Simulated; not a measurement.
# Ga4Ti2Er, r2SCAN: a self-consistent calculation at fixed positions

Program: an electronic-structure code (development build), plane waves with its own PAW datasets. The cell matches entry 1524446 of the Crystallography Open Database, at 0.989 times its volume per atom.

## Input

Lengths are in Å, energies in eV and positions fractional. Keys for the starting density, mixing and convergence are left out.

```yaml
crystal:
  lattice:
    - [-3.34057663, 3.34057663, 2.72486641]
    - [3.34057663, -3.34057663, 2.72486641]
    - [3.34057663, 3.34057663, -2.72486641]
  atoms:
    - { symbol: Ga, position: [0.3, 0.3, 0.6] }
    - { symbol: Ga, position: [0.3, 0.7, 0.0] }
    - { symbol: Ga, position: [0.7, 0.7, 0.4] }
    - { symbol: Ga, position: [0.7, 0.3, 0.0] }
    - { symbol: Ti, position: [0.75, 0.25, 0.5], spin: 1.0 }
    - { symbol: Ti, position: [0.25, 0.75, 0.5], spin: -1.0 }
    - { symbol: Er, position: [0.0, 0.0, 0.0], spin: 3.0 }
kpoints:
  mp_grid: { grid: [4, 4, 4], shift: [0.0, 0.0, 0.0] }
magnetization:
  spin_polarized: true
scf:
  occupations: { method: methfessel_paxton, width: 0.1032 }
hamiltonian:
  pseudopotentials: { kind: paw }
  xc: r2scan
basis:
  ecutwfc: 500
```

## Result

- Free energy: -32273.5638 eV per cell, -4610.5091 eV per atom (its zero depends on the PAW datasets)
- Energy extrapolated to zero smearing: -32273.5643 eV per cell
- Valence electrons: 98
- k-points at the start of the run: 36 (the crystal's symmetry wasn't imposed)
- Spin: collinear
- Total spin moment of the cell: about 2.7 μB

Electrons near each atom are the smooth valence density's integral over a sphere (radii in Å: Ga 1.40, Ti 1.40, Er 1.40). The spheres may overlap, only waves up to 11 Å⁻¹ are summed, and the values aren't ionic charges. The spin moments are the program's own, from other spheres that don't overlap.

| Atom | Electrons | Spin moment, μB |
|---|---|---|
| Ga 1 | 12.27 | 0.01 |
| Ga 2 | 12.27 | 0.00 |
| Ga 3 | 12.27 | 0.01 |
| Ga 4 | 12.27 | 0.00 |
| Ti 5 | 10.89 | -0.15 |
| Ti 6 | 10.89 | -0.15 |
| Er 7 | 19.81 | 2.99 |

Long-wave Fourier components of the smooth valence density, as its integral over the cell times exp(-iG·r), in electrons:

| h k l | d, Å | Re | Im |
|---|---|---|---|
| 1 -1 0 | 4.724 | 2.97 | 0.00 |
| 0 0 1 | 4.724 | 2.98 | 0.00 |
| 0 1 0 | 4.223 | 4.17 | 0.00 |
| 0 1 -1 | 4.223 | 4.17 | 0.00 |
| 1 0 0 | 4.223 | 4.17 | 0.00 |
| 1 0 -1 | 4.223 | 4.17 | 0.00 |
| 1 -1 -1 | 3.341 | -0.08 | 0.00 |
| 1 -1 1 | 3.341 | -0.08 | 0.00 |
| 1 1 -1 | 2.725 | 34.9 | 0.00 |
| 1 0 -2 | 2.620 | 21.3 | 0.00 |
| 1 -2 0 | 2.620 | 21.3 | 0.00 |
| 2 -1 -1 | 2.620 | 21.3 | 0.00 |
| 0 1 1 | 2.620 | 21.3 | 0.00 |
| 0 1 -2 | 2.620 | 21.3 | 0.00 |

This state isn't known to be the ground state. An open f shell has many self-consistent states, and a run often ends in a higher one.
